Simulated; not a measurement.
# As2Na6, r2SCAN: a self-consistent calculation at fixed positions

Program: an electronic-structure code (development build), plane waves with its own PAW datasets. The cell is strained, with displaced atoms. It was generated, and needn't be a real material.

## Input

Lengths are in Å, energies in eV and positions fractional. Keys for the starting density, mixing and convergence are left out.

```yaml
crystal:
  lattice:
    - [5.226959, 0.027085, 0.06877]
    - [-2.590023, 4.429747, -0.047691]
    - [0.121403, -0.027124, 9.144311]
  atoms:
    - { symbol: As, position: [0.376138, 0.71382, 0.243299] }
    - { symbol: As, position: [0.672959, 0.320531, 0.752118] }
    - { symbol: Na, position: [0.036644, 0.003433, 0.238161] }
    - { symbol: Na, position: [0.019127, 0.050321, 0.741886] }
    - { symbol: Na, position: [0.342803, 0.664002, 0.56362] }
    - { symbol: Na, position: [0.651751, 0.35167, 0.08775] }
    - { symbol: Na, position: [0.307832, 0.650097, 0.924488] }
    - { symbol: Na, position: [0.694377, 0.358796, 0.40513] }
kpoints:
  mp_grid: { grid: [4, 4, 2], shift: [0.0, 0.5, 0.5] }
magnetization:
  spin_polarized: false
scf:
  occupations: { method: fermi_dirac }
  lower_state_search: "off"
hamiltonian:
  pseudopotentials: { kind: paw }
  xc: r2scan
basis:
  ecutwfc: 500
```

## Result

- Free energy: -18664.9164 eV per cell, -2333.1146 eV per atom (its zero depends on the PAW datasets)
- Energy extrapolated to zero smearing: -18664.9162 eV per cell
- Valence electrons: 84
- k-points at the start of the run: 16
- Spin: not polarised

Electrons near each atom are the smooth valence density's integral over a sphere (radii in Å: As 1.40, Na 1.40). The spheres may overlap, only waves up to 11 Å⁻¹ are summed, and the values aren't ionic charges.

| Atom | Electrons |
|---|---|
| As 1 | 14.00 |
| As 2 | 13.94 |
| Na 3 | 8.29 |
| Na 4 | 8.30 |
| Na 5 | 8.22 |
| Na 6 | 8.26 |
| Na 7 | 8.24 |
| Na 8 | 8.23 |

Long-wave Fourier components of the smooth valence density, as the integral over the cell of the density times exp(-iG·r), in electrons:

| h k l | d, Å | Re | Im |
|---|---|---|---|
| 0 0 1 | 9.142 | 0.94 | -1.97 |
| 0 0 2 | 4.571 | -24.6 | -1.62 |
| 1 0 0 | 4.525 | -13.9 | -0.42 |
| 1 -1 0 | 4.484 | -13.0 | 0.05 |
| 0 1 0 | 4.443 | -11.1 | -0.91 |
| 1 0 1 | 4.088 | -7.83 | 2.66 |
| 1 -1 1 | 4.067 | 4.70 | -1.90 |
| 1 0 -1 | 4.024 | 6.90 | -5.35 |
| 0 1 -1 | 4.006 | -13.4 | 0.95 |
| 0 1 1 | 3.986 | 12.9 | -1.68 |
| 1 -1 -1 | 3.985 | -3.91 | -0.58 |
| 1 0 2 | 3.248 | -8.77 | -1.47 |
| 1 -1 2 | 3.243 | -7.68 | -1.61 |
| 0 1 -2 | 3.196 | -15.2 | 7.11 |

This state isn't known to be the ground state.
